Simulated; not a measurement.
# Mn3O8Cd2, LDA: a self-consistent calculation at fixed positions

Program: an electronic-structure code (development build), plane waves with its own PAW datasets. The cell matches entry 1528776 of the Crystallography Open Database, at 0.996 times its volume per atom.

## Input

Lengths are in Å, energies in eV and positions fractional. Keys for the starting density, mixing and convergence are left out.

```yaml
crystal:
  lattice:
    - [5.39641285, 2.90045954, 0.0]
    - [5.39641285, -2.90045954, 0.0]
    - [1.64514185, 0.0, -4.64315232]
  atoms:
    - { symbol: Mn, position: [0.261, 0.739, 0.0] }
    - { symbol: Mn, position: [0.739, 0.261, 0.0] }
    - { symbol: O, position: [0.082, 0.082, 0.101] }
    - { symbol: O, position: [0.918, 0.918, 0.899] }
    - { symbol: Mn, position: [0.0, 0.0, 0.5] }
    - { symbol: O, position: [0.324, 0.858, 0.61] }
    - { symbol: O, position: [0.142, 0.676, 0.39] }
    - { symbol: O, position: [0.676, 0.142, 0.39] }
    - { symbol: O, position: [0.858, 0.324, 0.61] }
    - { symbol: Cd, position: [0.7202, 0.7202, 0.343] }
    - { symbol: Cd, position: [0.2798, 0.2798, 0.657] }
    - { symbol: O, position: [0.601, 0.601, 0.066] }
    - { symbol: O, position: [0.399, 0.399, 0.934] }
kpoints:
  mp_grid: { grid: [4, 4, 4], shift: [0.5, 0.5, 0.5] }
magnetization:
  spin_polarized: false
scf:
  occupations: { method: fermi_dirac }
  lower_state_search: "off"
hamiltonian:
  pseudopotentials: { kind: paw }
  xc: lda
basis:
  ecutwfc: 420
```

## Result

- Free energy: -32198.3572 eV per cell, -2476.7967 eV per atom (its zero depends on the PAW datasets)
- Energy extrapolated to zero smearing: -32198.0829 eV per cell
- Valence electrons: 133
- k-points at the start of the run: 20
- Spin: not polarised

Electrons near each atom are the smooth valence density's integral over a sphere (radii in Å: Mn 1.40, O 0.95, Cd 1.40). The spheres may overlap, only waves up to 11 Å⁻¹ are summed, and the values aren't ionic charges.

| Atom | Electrons |
|---|---|
| Mn 1 | 16.36 |
| Mn 2 | 16.36 |
| O 3 | 5.72 |
| O 4 | 5.72 |
| Mn 5 | 16.47 |
| O 6 | 5.68 |
| O 7 | 5.68 |
| O 8 | 5.68 |
| O 9 | 5.68 |
| Cd 10 | 18.71 |
| Cd 11 | 18.71 |
| O 12 | 5.65 |
| O 13 | 5.65 |

Long-wave Fourier components of the smooth valence density, as its integral over the cell times exp(-iG·r), in electrons:

| h k l | d, Å | Re | Im |
|---|---|---|---|
| 1 1 0 | 5.087 | 24.6 | 0.00 |
| 0 1 0 | 5.039 | 7.30 | 0.00 |
| 1 0 0 | 5.039 | 7.30 | 0.00 |
| 0 0 1 | 4.643 | -3.91 | 0.00 |
| 1 1 1 | 4.198 | 21.9 | 0.00 |
| 1 0 1 | 3.737 | 13.4 | 0.00 |
| 0 1 1 | 3.737 | 13.4 | 0.00 |
| 0 1 -1 | 3.164 | -33.7 | 0.00 |
| 1 0 -1 | 3.164 | -33.7 | 0.00 |
| 1 1 -1 | 2.971 | 30.0 | 0.00 |
| 1 2 0 | 2.928 | 25.5 | 0.00 |
| 2 1 0 | 2.928 | 25.5 | 0.00 |
| 1 -1 0 | 2.901 | 16.9 | 0.00 |
| 1 2 1 | 2.879 | -35.2 | 0.00 |

This state isn't known to be the ground state.
